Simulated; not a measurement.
# Cu2Br2Zn, HSE06: a self-consistent calculation at fixed positions

Program: an electronic-structure code (development build), plane waves with its own PAW datasets. The cell is a crystal's, with a point defect. It was generated, and needn't be a real material.

## Input

Lengths are in Å, energies in eV and positions fractional. Keys for the starting density, mixing and convergence are left out.

```yaml
crystal:
  lattice:
    - [-2.986491, 0.035689, 2.989249]
    - [3.002075, -0.020558, 3.004833]
    - [-0.056247, 6.068524, 0.015131]
  atoms:
    - { symbol: Cu, position: [0.021295, 0.059566, 0.003446], spin: 1.0 }
    - { symbol: Cu, position: [0.476032, 0.540003, 0.493025], spin: 1.0 }
    - { symbol: Br, position: [0.975781, 0.530028, 0.272509] }
    - { symbol: Br, position: [0.447336, 0.953367, 0.721139] }
    - { symbol: Zn, position: [0.037883, 0.032739, 0.445811] }
kpoints:
  mp_grid: { grid: [3, 3, 2], shift: [0, 0, 0] }
magnetization:
  spin_polarized: true
scf:
  occupations: { method: fermi_dirac, width: 0.0116 }
hamiltonian:
  pseudopotentials: { kind: paw }
  xc: hse06
basis:
  ecutwfc: 420
```

## Result

The hybrid ran on the mesh above. Its free energy and density were then corrected to a 4×4×3 mesh, by adding the change that a PBE run showed between the two meshes.

- Free energy: -22135.0332 eV per cell, -4427.0066 eV per atom (its zero depends on the PAW datasets)
- Valence electrons: 64
- k-points at the start of the run: 10
- Spin: collinear, with every site's spin moment under 0.01 μB

Electrons near each atom are the smooth valence density's integral over a sphere (radii in Å: Cu 1.40, Br 1.40, Zn 1.40). The spheres may overlap, only waves up to 11 Å⁻¹ are summed, and the values aren't ionic charges.

| Atom | Electrons |
|---|---|
| Cu 1 | 18.31 |
| Cu 2 | 18.58 |
| Br 3 | 6.32 |
| Br 4 | 6.25 |
| Zn 5 | 11.44 |

Long-wave Fourier components of the smooth valence density, as its integral over the cell times exp(-iG·r), in electrons:

| h k l | d, Å | Re | Im |
|---|---|---|---|
| 0 0 1 | 6.068 | -11.9 | -4.79 |
| 0 1 0 | 4.247 | 9.03 | -1.81 |
| 1 0 0 | 4.225 | 9.76 | -7.72 |
| 0 1 -1 | 3.495 | 21.9 | -12.2 |
| 1 0 1 | 3.495 | 23.3 | -7.03 |
| 0 1 1 | 3.464 | 19.9 | -3.97 |
| 1 0 -1 | 3.440 | 21.6 | 11.6 |
| 0 0 2 | 3.034 | 30.4 | 5.73 |
| 1 1 0 | 2.997 | 29.8 | -13.8 |
| 1 -1 0 | 2.994 | 30.6 | 7.89 |
| 1 -1 1 | 2.705 | -6.43 | -5.43 |
| 1 1 1 | 2.692 | -7.71 | -4.74 |
| 1 1 -1 | 2.682 | -7.76 | 0.91 |
| 1 -1 -1 | 2.665 | -5.59 | 1.81 |

This state isn't known to be the ground state.
